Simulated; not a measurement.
# Ba2Cd2Sb2F, PBE: a self-consistent calculation at fixed positions

Program: an electronic-structure code (development build), plane waves with its own PAW datasets. The cell is a crystal's, with a point defect. It was generated, and needn't be a real material.

## Input

Lengths are in Å, energies in eV and positions fractional. Keys for the starting density, mixing and convergence are left out.

```yaml
crystal:
  lattice:
    - [4.56014, 0.01818, -0.012079]
    - [0.01818, 4.596854, 0.011796]
    - [-0.025691, 0.02509, 9.713228]
  atoms:
    - { symbol: Ba, position: [0.257282, 0.249174, 0.353971] }
    - { symbol: Ba, position: [0.744668, 0.755424, 0.632798] }
    - { symbol: Cd, position: [0.246549, 0.742041, 0.001642] }
    - { symbol: Cd, position: [0.770345, 0.240737, 0.004437] }
    - { symbol: Sb, position: [0.249492, 0.243887, 0.821842] }
    - { symbol: Sb, position: [0.730703, 0.764295, 0.186222] }
    - { symbol: F, position: [0.248308, 0.737319, 0.500319] }
kpoints:
  mp_grid: { grid: [4, 4, 2], shift: [0.5, 0.5, 0.5] }
magnetization:
  spin_polarized: false
scf:
  occupations: { method: fermi_dirac }
  lower_state_search: "off"
hamiltonian:
  pseudopotentials: { kind: paw }
  xc: pbe
total_charge: 1
basis:
  ecutwfc: 420
```

## Result

- Free energy: -42201.3760 eV per cell, -6028.7680 eV per atom (its zero depends on the PAW datasets)
- Energy extrapolated to zero smearing: -42201.3726 eV per cell
- Valence electrons: 96
- k-points at the start of the run: 16
- Spin: not polarised

Electrons near each atom are the smooth valence density's integral over a sphere (radii in Å: Ba 1.40, Cd 1.40, Sb 1.40, F 0.96). The spheres may overlap, only waves up to 11 Å⁻¹ are summed, and the values aren't ionic charges.

| Atom | Electrons |
|---|---|
| Ba 1 | 7.31 |
| Ba 2 | 7.31 |
| Cd 3 | 18.72 |
| Cd 4 | 18.71 |
| Sb 5 | 13.13 |
| Sb 6 | 13.15 |
| F 7 | 6.69 |

Long-wave Fourier components of the smooth valence density, as its integral over the cell times exp(-iG·r), in electrons:

| h k l | d, Å | Re | Im |
|---|---|---|---|
| 0 0 1 | 9.713 | 31.9 | -1.48 |
| 0 0 2 | 4.856 | 21.9 | -0.68 |
| 0 1 0 | 4.597 | 1.36 | 6.45 |
| 1 0 0 | 4.560 | 0.70 | -6.70 |
| 0 1 1 | 4.163 | 12.8 | -7.65 |
| 0 1 -1 | 4.147 | -10.7 | -6.75 |
| 1 0 -1 | 4.136 | -10.2 | 4.04 |
| 1 0 1 | 4.119 | 14.3 | 6.60 |
| 0 1 2 | 3.347 | 20.8 | 5.43 |
| 1 0 -2 | 3.333 | -19.8 | -6.79 |
| 0 1 -2 | 3.330 | -23.1 | 6.36 |
| 1 0 2 | 3.316 | 25.8 | -5.38 |
| 1 1 0 | 3.250 | 7.17 | 0.02 |
| 0 0 3 | 3.238 | 11.2 | 0.65 |

This state isn't known to be the ground state.
